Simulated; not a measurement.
# Au4Se8Na4, r2SCAN: a self-consistent calculation at fixed positions

Program: an electronic-structure code (development build), plane waves with its own PAW datasets. The cell is strained, with displaced atoms. It was generated, and needn't be a real material.

## Input

Lengths are in Å, energies in eV and positions fractional. Keys for the starting density, mixing and convergence are left out.

```yaml
crystal:
  lattice:
    - [7.141618, 0.017156, -0.00435]
    - [0.020549, 8.55505, 0.002794]
    - [-1.808453, -0.00217, 6.605054]
  atoms:
    - { symbol: Au, position: [0.206405, 0.651037, 0.990191] }
    - { symbol: Au, position: [0.815696, 0.139976, 0.499397] }
    - { symbol: Au, position: [0.746262, 0.382745, 0.010982] }
    - { symbol: Au, position: [0.18314, 0.901508, 0.494886] }
    - { symbol: Se, position: [0.433424, 0.803853, 0.273686] }
    - { symbol: Se, position: [0.560128, 0.348907, 0.246369] }
    - { symbol: Se, position: [0.565022, 0.182364, 0.760879] }
    - { symbol: Se, position: [0.412895, 0.672341, 0.73323] }
    - { symbol: Na, position: [0.312058, 0.367128, 0.506343] }
    - { symbol: Na, position: [0.731884, 0.844506, 0.014361] }
    - { symbol: Na, position: [0.720035, 0.634923, 0.503468] }
    - { symbol: Na, position: [0.204481, 0.10643, 0.940682] }
    - { symbol: Se, position: [0.968501, 0.5644, 0.204291] }
    - { symbol: Se, position: [0.02637, 0.095333, 0.30619] }
    - { symbol: Se, position: [0.010489, 0.398897, 0.786856] }
    - { symbol: Se, position: [0.975897, 0.925305, 0.707635] }
kpoints:
  mp_grid: { grid: [3, 2, 3], shift: [0.5, 0.5, 0.0] }
magnetization:
  spin_polarized: false
scf:
  occupations: { method: fermi_dirac }
  lower_state_search: "off"
hamiltonian:
  pseudopotentials: { kind: paw }
  xc: r2scan
basis:
  ecutwfc: 500
```

## Result

- Free energy: -102439.7430 eV per cell, -6402.4839 eV per atom (its zero depends on the PAW datasets)
- Energy extrapolated to zero smearing: -102439.7292 eV per cell
- Valence electrons: 240
- k-points at the start of the run: 9
- Spin: not polarised

Electrons near each atom are the smooth valence density's integral over a sphere (radii in Å: Au 1.40, Se 1.40, Na 1.40). The spheres may overlap, only waves up to 11 Å⁻¹ are summed, and the values aren't ionic charges.

| Atom | Electrons |
|---|---|
| Au 1 | 17.79 |
| Au 2 | 17.92 |
| Au 3 | 17.99 |
| Au 4 | 18.05 |
| Se 5 | 14.94 |
| Se 6 | 15.03 |
| Se 7 | 14.98 |
| Se 8 | 14.93 |
| Na 9 | 8.29 |
| Na 10 | 8.19 |
| Na 11 | 8.28 |
| Na 12 | 8.32 |
| Se 13 | 15.07 |
| Se 14 | 15.48 |
| Se 15 | 14.87 |
| Se 16 | 15.25 |

Long-wave Fourier components of the smooth valence density, as the integral over the cell of the density times exp(-iG·r), in electrons:

| h k l | d, Å | Re | Im |
|---|---|---|---|
| 0 1 0 | 8.555 | -2.44 | -2.21 |
| 1 0 0 | 6.887 | 19.6 | 0.76 |
| 0 0 1 | 6.604 | -4.42 | 2.68 |
| 1 0 -1 | 5.558 | -8.64 | 1.18 |
| 1 1 0 | 5.377 | 53.0 | -11.3 |
| 1 -1 0 | 5.352 | -23.2 | -5.06 |
| 0 1 1 | 5.229 | -33.6 | 10.2 |
| 0 1 -1 | 5.226 | -39.9 | -3.12 |
| 1 1 -1 | 4.668 | -4.82 | 3.83 |
| 1 -1 -1 | 4.654 | -15.2 | -6.36 |
| 0 2 0 | 4.277 | -8.92 | 1.06 |
| 1 0 1 | 4.239 | 3.19 | 5.81 |
| 1 1 1 | 3.803 | -37.6 | 4.67 |
| 1 -1 1 | 3.793 | -38.8 | -7.92 |

This state isn't known to be the ground state.
